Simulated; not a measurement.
# Bi2Ba2Ag2, PBE: a self-consistent calculation at fixed positions

Program: an electronic-structure code (development build), plane waves with its own PAW datasets. The cell is strained, with displaced atoms. It was generated, and needn't be a real material.

## Input

Lengths are in Å, energies in eV and positions fractional. Keys for the starting density, mixing and convergence are left out.

```yaml
crystal:
  lattice:
    - [2.535093, 4.342625, -0.029269]
    - [-2.486393, 4.314508, -0.038277]
    - [0.016634, -0.072012, 9.328033]
  atoms:
    - { symbol: Bi, position: [0.333616, 0.357308, 0.738858] }
    - { symbol: Bi, position: [0.643969, 0.641629, 0.262262] }
    - { symbol: Ba, position: [0.335686, 0.302599, 0.233578] }
    - { symbol: Ba, position: [0.662576, 0.680959, 0.763629] }
    - { symbol: Ag, position: [0.969032, 0.042508, 0.006963] }
    - { symbol: Ag, position: [0.043954, 0.981875, 0.471743] }
kpoints:
  mp_grid: { grid: [4, 4, 2], shift: [0.0, 0.0, 0.5] }
magnetization:
  spin_polarized: false
scf:
  occupations: { method: fermi_dirac }
  lower_state_search: "off"
hamiltonian:
  pseudopotentials: { kind: paw }
  xc: pbe
basis:
  ecutwfc: 420
```

## Result

- Free energy: -51870.8095 eV per cell, -8645.1349 eV per atom (its zero depends on the PAW datasets)
- Energy extrapolated to zero smearing: -51870.7504 eV per cell
- Valence electrons: 88
- k-points at the start of the run: 16
- Spin: not polarised

Electrons near each atom are the smooth valence density's integral over a sphere (radii in Å: Bi 1.40, Ba 1.40, Ag 1.40). The spheres may overlap, only waves up to 11 Å⁻¹ are summed, and the values aren't ionic charges.

| Atom | Electrons |
|---|---|
| Bi 1 | 13.04 |
| Bi 2 | 13.05 |
| Ba 3 | 7.58 |
| Ba 4 | 7.56 |
| Ag 5 | 17.90 |
| Ag 6 | 17.85 |

Long-wave Fourier components of the smooth valence density, as the integral over the cell of the density times exp(-iG·r), in electrons:

| h k l | d, Å | Re | Im |
|---|---|---|---|
| 0 0 1 | 9.327 | -0.13 | -3.97 |
| 0 0 2 | 4.664 | -3.76 | 4.09 |
| 1 0 0 | 4.365 | 12.1 | -2.13 |
| 1 1 0 | 4.328 | 17.6 | -4.45 |
| 0 1 0 | 4.322 | 12.6 | -2.61 |
| 1 0 -1 | 3.960 | -6.56 | 8.83 |
| 1 1 -1 | 3.949 | 11.9 | 5.62 |
| 1 0 1 | 3.946 | 8.24 | 4.74 |
| 0 1 -1 | 3.938 | -6.09 | -2.06 |
| 0 1 1 | 3.905 | 6.83 | -9.36 |
| 1 1 1 | 3.903 | -11.3 | -2.76 |
| 1 1 -2 | 3.197 | 30.6 | -6.00 |
| 1 0 -2 | 3.194 | 39.8 | -3.33 |
| 0 1 -2 | 3.188 | 42.2 | -5.24 |

This state isn't known to be the ground state.
